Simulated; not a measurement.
# Ba2YO6Re, r2SCAN +U: a self-consistent calculation at fixed positions

Program: an electronic-structure code (development build), plane waves with its own PAW datasets. The cell matches entry 1525765 of the Crystallography Open Database, at 0.979 times its volume per atom.

## Input

Lengths are in Å, energies in eV and positions fractional. Keys for the starting density, mixing and convergence are left out.

```yaml
crystal:
  lattice:
    - [0.0, 4.108077, 4.108077]
    - [4.108077, 0.0, 4.108077]
    - [4.108077, 4.108077, 0.0]
  atoms:
    - { symbol: Ba, position: [0.25, 0.25, 0.25] }
    - { symbol: Ba, position: [0.75, 0.75, 0.75] }
    - { symbol: "Y", position: [0.5, 0.5, 0.5] }
    - { symbol: O, position: [0.75, 0.25, 0.25] }
    - { symbol: O, position: [0.25, 0.75, 0.25] }
    - { symbol: O, position: [0.25, 0.75, 0.75] }
    - { symbol: O, position: [0.75, 0.25, 0.75] }
    - { symbol: O, position: [0.25, 0.25, 0.75] }
    - { symbol: O, position: [0.75, 0.75, 0.25] }
    - { symbol: Re, position: [0.0, 0.0, 0.0], spin: 2.0 }
kpoints:
  mp_grid: { grid: [4, 4, 4], shift: [0.0, 0.0, 0.0] }
magnetization:
  spin_polarized: true
  magnetic_field: 399.13
scf:
  occupations: { method: fermi_dirac, width: 0.1091 }
hamiltonian:
  pseudopotentials: { kind: paw }
  xc: r2scan
  hubbard:
    projectors: all-electron-ortho-atomic
    sites: [{ species: Re, l: d, u_eff: 3.19 }]
basis:
  ecutwfc: 500
```

## Result

- Free energy: -30089.6420 eV per cell, -3008.9642 eV per atom (its zero depends on the PAW datasets)
- Energy extrapolated to zero smearing: -30089.6267 eV per cell
- Valence electrons: 82
- k-points at the start of the run: 36 (the crystal's symmetry wasn't imposed)
- Spin: collinear
- Total spin moment of the cell: about 2.0 μB

Electrons near each atom are the smooth valence density's integral over a sphere (radii in Å: Ba 1.40, Y 1.40, O 0.95, Re 1.40). The spheres may overlap, only waves up to 11 Å⁻¹ are summed, and the values aren't ionic charges. The spin moments are the program's own, from other spheres that don't overlap.

| Atom | Electrons | Spin moment, μB |
|---|---|---|
| Ba 1 | 7.39 | 0.00 |
| Ba 2 | 7.39 | 0.00 |
| Y 3 | 9.90 | 0.00 |
| O 4 | 5.77 | 0.02 |
| O 5 | 5.77 | 0.02 |
| O 6 | 5.77 | 0.02 |
| O 7 | 5.77 | 0.02 |
| O 8 | 5.77 | 0.02 |
| O 9 | 5.77 | 0.02 |
| Re 10 | 13.72 | 1.13 |

Eigenvalues of the Hubbard occupation matrices (spin up; spin down):

- Re 10 5d: 0.43 0.43 0.48 0.97 0.97; 0.22 0.22 0.26 0.39 0.39

Long-wave Fourier components of the smooth valence density, as its integral over the cell times exp(-iG·r), in electrons:

| h k l | d, Å | Re | Im |
|---|---|---|---|
| 0 0 1 | 4.744 | 3.39 | 0.00 |
| 0 1 0 | 4.744 | 3.37 | 0.00 |
| 1 0 0 | 4.744 | 3.37 | 0.00 |
| 1 1 1 | 4.744 | 3.37 | 0.00 |
| 0 1 1 | 4.108 | 17.2 | 0.00 |
| 1 0 1 | 4.108 | 17.2 | 0.00 |
| 1 1 0 | 4.108 | 17.2 | 0.00 |
| 0 1 -1 | 2.905 | 10.5 | 0.00 |
| 1 0 -1 | 2.905 | 10.5 | 0.00 |
| 1 1 2 | 2.905 | 10.5 | 0.00 |
| 1 -1 0 | 2.905 | 10.3 | 0.00 |
| 1 2 1 | 2.905 | 10.3 | 0.00 |
| 2 1 1 | 2.905 | 10.3 | 0.00 |
| 0 1 2 | 2.477 | 2.26 | 0.00 |

This state isn't known to be the ground state.
